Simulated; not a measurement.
# Pb2I2F2, B3LYP5: a self-consistent calculation at fixed positions

Program: an electronic-structure code (development build), plane waves with its own PAW datasets. The cell is strained, with displaced atoms. It was generated, and needn't be a real material.

## Input

Lengths are in Å, energies in eV and positions fractional. Keys for the starting density, mixing and convergence are left out.

```yaml
crystal:
  lattice:
    - [4.350392, -0.001223, -0.001712]
    - [-0.001223, 4.342651, 0.000956]
    - [-0.003556, 0.001986, 9.021907]
  atoms:
    - { symbol: Pb, position: [0.186792, 0.245064, 0.122042] }
    - { symbol: Pb, position: [0.748513, 0.699335, 0.823776] }
    - { symbol: I, position: [0.201553, 0.241935, 0.667612] }
    - { symbol: I, position: [0.73964, 0.751849, 0.383388] }
    - { symbol: F, position: [0.717554, 0.307397, 0.998405] }
    - { symbol: F, position: [0.261934, 0.753555, 0.993298] }
kpoints:
  mp_grid: { grid: [3, 3, 1], shift: [0, 0, 0] }
magnetization:
  spin_polarized: false
scf:
  occupations: { method: fermi_dirac }
hamiltonian:
  pseudopotentials: { kind: paw }
  xc: b3lyp5
basis:
  ecutwfc: 420
```

## Result

The hybrid ran on the mesh above. Its free energy and density were then corrected to a 4×4×2 mesh, by adding the change that a BLYP run showed between the two meshes.

- Free energy: -40492.8490 eV per cell, -6748.8082 eV per atom (its zero depends on the PAW datasets)
- Valence electrons: 76
- k-points at the start of the run: 5
- Spin: not polarised

Electrons near each atom are the smooth valence density's integral over a sphere (radii in Å: Pb 1.40, I 1.40, F 0.96). The spheres may overlap, only waves up to 11 Å⁻¹ are summed, and the values aren't ionic charges.

| Atom | Electrons |
|---|---|
| Pb 1 | 11.70 |
| Pb 2 | 11.76 |
| I 3 | 15.12 |
| I 4 | 15.09 |
| F 5 | 6.73 |
| F 6 | 6.71 |

Long-wave Fourier components of the smooth valence density, as its integral over the cell times exp(-iG·r), in electrons:

| h k l | d, Å | Re | Im |
|---|---|---|---|
| 0 0 1 | 9.022 | 8.70 | 6.03 |
| 0 0 2 | 4.511 | 1.53 | 0.64 |
| 1 0 0 | 4.350 | 4.99 | 1.27 |
| 0 1 0 | 4.343 | -4.04 | 0.03 |
| 1 0 -1 | 3.920 | -4.94 | -6.66 |
| 1 0 1 | 3.917 | 4.06 | -4.29 |
| 0 1 1 | 3.914 | 1.01 | -7.73 |
| 0 1 -1 | 3.912 | -8.02 | -3.07 |
| 1 0 -2 | 3.133 | 28.8 | 7.70 |
| 1 0 2 | 3.130 | -35.1 | -5.27 |
| 0 1 2 | 3.129 | -34.1 | -0.36 |
| 0 1 -2 | 3.128 | 32.7 | 4.59 |
| 1 -1 0 | 3.074 | 24.3 | 1.13 |
| 1 1 0 | 3.073 | -23.0 | -11.1 |

This state isn't known to be the ground state.
